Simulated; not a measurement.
# Cu4La4Se4O4, PBE +U: a self-consistent calculation at fixed positions

Program: an electronic-structure code (development build), plane waves with its own PAW datasets. The cell matches entry 1532344 of the Crystallography Open Database, at 1.047 times its volume per atom.

## Input

Lengths are in Å, energies in eV and positions fractional. Keys for the starting density, mixing and convergence are left out.

```yaml
crystal:
  lattice:
    - [4.12942748, 0.0, 0.0]
    - [0.0, 4.12942748, 0.0]
    - [0.0, 0.0, 17.86455195]
  atoms:
    - { symbol: Cu, position: [0.25, 0.75, 0.25] }
    - { symbol: Cu, position: [0.25, 0.75, 0.75] }
    - { symbol: Cu, position: [0.75, 0.25, 0.25] }
    - { symbol: Cu, position: [0.75, 0.25, 0.75] }
    - { symbol: La, position: [0.25, 0.25, 0.0699] }
    - { symbol: La, position: [0.25, 0.25, 0.5699] }
    - { symbol: La, position: [0.75, 0.75, 0.4301] }
    - { symbol: La, position: [0.75, 0.75, 0.9301] }
    - { symbol: Se, position: [0.25, 0.25, 0.3349] }
    - { symbol: Se, position: [0.25, 0.25, 0.8349] }
    - { symbol: Se, position: [0.75, 0.75, 0.1651] }
    - { symbol: Se, position: [0.75, 0.75, 0.6651] }
    - { symbol: O, position: [0.25, 0.75, 0.0] }
    - { symbol: O, position: [0.25, 0.75, 0.5] }
    - { symbol: O, position: [0.75, 0.25, 0.0] }
    - { symbol: O, position: [0.75, 0.25, 0.5] }
kpoints:
  mp_grid: { grid: [4, 4, 1], shift: [0.5, 0.5, 0.0] }
magnetization:
  spin_polarized: true
scf:
  occupations: { method: gaussian, width: 0.0251 }
hamiltonian:
  pseudopotentials: { kind: paw }
  xc: pbe
  hubbard:
    projectors: all-electron-ortho-atomic
    sites: [{ species: Cu, l: d, u_eff: 2.51 }]
basis:
  ecutwfc: 420
```

## Result

- Free energy: -75668.5693 eV per cell, -4729.2856 eV per atom (its zero depends on the PAW datasets)
- Energy extrapolated to zero smearing: -75668.5693 eV per cell
- Valence electrons: 208
- k-points at the start of the run: 3
- Spin: collinear, with every site's spin moment under 0.01 μB

Electrons near each atom are the smooth valence density's integral over a sphere (radii in Å: Cu 1.40, La 1.40, Se 1.40, O 0.95). The spheres may overlap, only waves up to 11 Å⁻¹ are summed, and the values aren't ionic charges.

| Atom | Electrons |
|---|---|
| Cu 1 | 18.51 |
| Cu 2 | 18.51 |
| Cu 3 | 18.51 |
| Cu 4 | 18.51 |
| La 5 | 8.16 |
| La 6 | 8.16 |
| La 7 | 8.16 |
| La 8 | 8.16 |
| Se 9 | 15.20 |
| Se 10 | 15.20 |
| Se 11 | 15.20 |
| Se 12 | 15.20 |
| O 13 | 5.67 |
| O 14 | 5.67 |
| O 15 | 5.67 |
| O 16 | 5.67 |

Long-wave Fourier components of the smooth valence density, as its integral over the cell times exp(-iG·r), in electrons:

| h k l | d, Å | Re | Im |
|---|---|---|---|
| 0 0 2 | 8.932 | -54.9 | 0.00 |
| 0 0 4 | 4.466 | 55.2 | 0.00 |
| 0 1 2 | 3.748 | 26.4 | 0.00 |
| 0 1 -2 | 3.748 | -26.4 | 0.00 |
| 1 0 2 | 3.748 | 26.4 | 0.00 |
| 1 0 -2 | 3.748 | -26.4 | 0.00 |
| 0 1 4 | 3.032 | -53.2 | 0.00 |
| 0 1 -4 | 3.032 | 53.2 | 0.00 |
| 1 0 4 | 3.032 | -53.2 | 0.00 |
| 1 0 -4 | 3.032 | 53.2 | 0.00 |
| 0 0 6 | 2.977 | -10.7 | 0.00 |
| 1 1 0 | 2.920 | 17.5 | 0.00 |
| 1 -1 0 | 2.920 | -17.5 | 0.00 |
| 1 1 2 | 2.775 | -28.1 | 0.00 |

This state isn't known to be the ground state.
